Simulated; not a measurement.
# Mg2Na2As2, a composed functional: a self-consistent calculation at fixed positions

Program: an electronic-structure code (development build), plane waves with its own PAW datasets. The cell matches entry 9008321 of the Crystallography Open Database, at 1.005 times its volume per atom.

## Input

Lengths are in Å, energies in eV and positions fractional. Keys for the starting density, mixing and convergence are left out.

```yaml
crystal:
  lattice:
    - [4.429775, 0.0, 0.0]
    - [0.0, 4.429775, 0.0]
    - [0.0, 0.0, 7.15055]
  atoms:
    - { symbol: Mg, position: [0.0, 0.0, 0.0] }
    - { symbol: Mg, position: [0.5, 0.5, 0.0] }
    - { symbol: Na, position: [0.5, 0.0, 0.6539] }
    - { symbol: Na, position: [0.0, 0.5, 0.3461] }
    - { symbol: As, position: [0.5, 0.0, 0.2234] }
    - { symbol: As, position: [0.0, 0.5, 0.7766] }
kpoints:
  mp_grid: { grid: [2, 2, 2], shift: [0, 0, 0] }
magnetization:
  spin_polarized: false
scf:
  occupations: { method: fermi_dirac }
hamiltonian:
  pseudopotentials: { kind: paw }
  xc:
    exchange: pbe
    correlation: pbe
    exx: [{ coeff: 0.258, omega: 1.108 }, { coeff: 0.084 }]
basis:
  ecutwfc: 420
```

## Result

The hybrid ran on the mesh above. Its free energy and density were then corrected to a 4×4×3 mesh, by adding the change that a PBE run showed between the two meshes.

- Free energy: -16538.7439 eV per cell, -2756.4573 eV per atom (its zero depends on the PAW datasets)
- Valence electrons: 68
- k-points at the start of the run: 6
- Spin: not polarised

Electrons near each atom are the smooth valence density's integral over a sphere (radii in Å: Mg 1.40, Na 1.40, As 1.40). The spheres may overlap, only waves up to 11 Å⁻¹ are summed, and the values aren't ionic charges.

| Atom | Electrons |
|---|---|
| Mg 1 | 9.00 |
| Mg 2 | 9.00 |
| Na 3 | 8.23 |
| Na 4 | 8.23 |
| As 5 | 14.09 |
| As 6 | 14.09 |

Long-wave Fourier components of the smooth valence density, as its integral over the cell times exp(-iG·r), in electrons:

| h k l | d, Å | Re | Im |
|---|---|---|---|
| 0 0 1 | 7.151 | 13.5 | 0.00 |
| 0 1 1 | 3.766 | 0.00 | -11.0 |
| 0 1 -1 | 3.766 | 0.00 | 11.0 |
| 1 0 1 | 3.766 | 0.00 | 11.0 |
| 1 0 -1 | 3.766 | 0.00 | -11.0 |
| 0 0 2 | 3.575 | -11.1 | 0.00 |
| 1 1 0 | 3.132 | -19.9 | 0.00 |
| 1 -1 0 | 3.132 | -19.9 | 0.00 |
| 1 1 1 | 2.869 | 18.0 | 0.00 |
| 1 1 -1 | 2.869 | 18.0 | 0.00 |
| 1 -1 1 | 2.869 | 18.0 | 0.00 |
| 1 -1 -1 | 2.869 | 18.0 | 0.00 |
| 0 1 2 | 2.782 | 0.00 | -18.4 |
| 0 1 -2 | 2.782 | 0.00 | 18.4 |

This state isn't known to be the ground state.
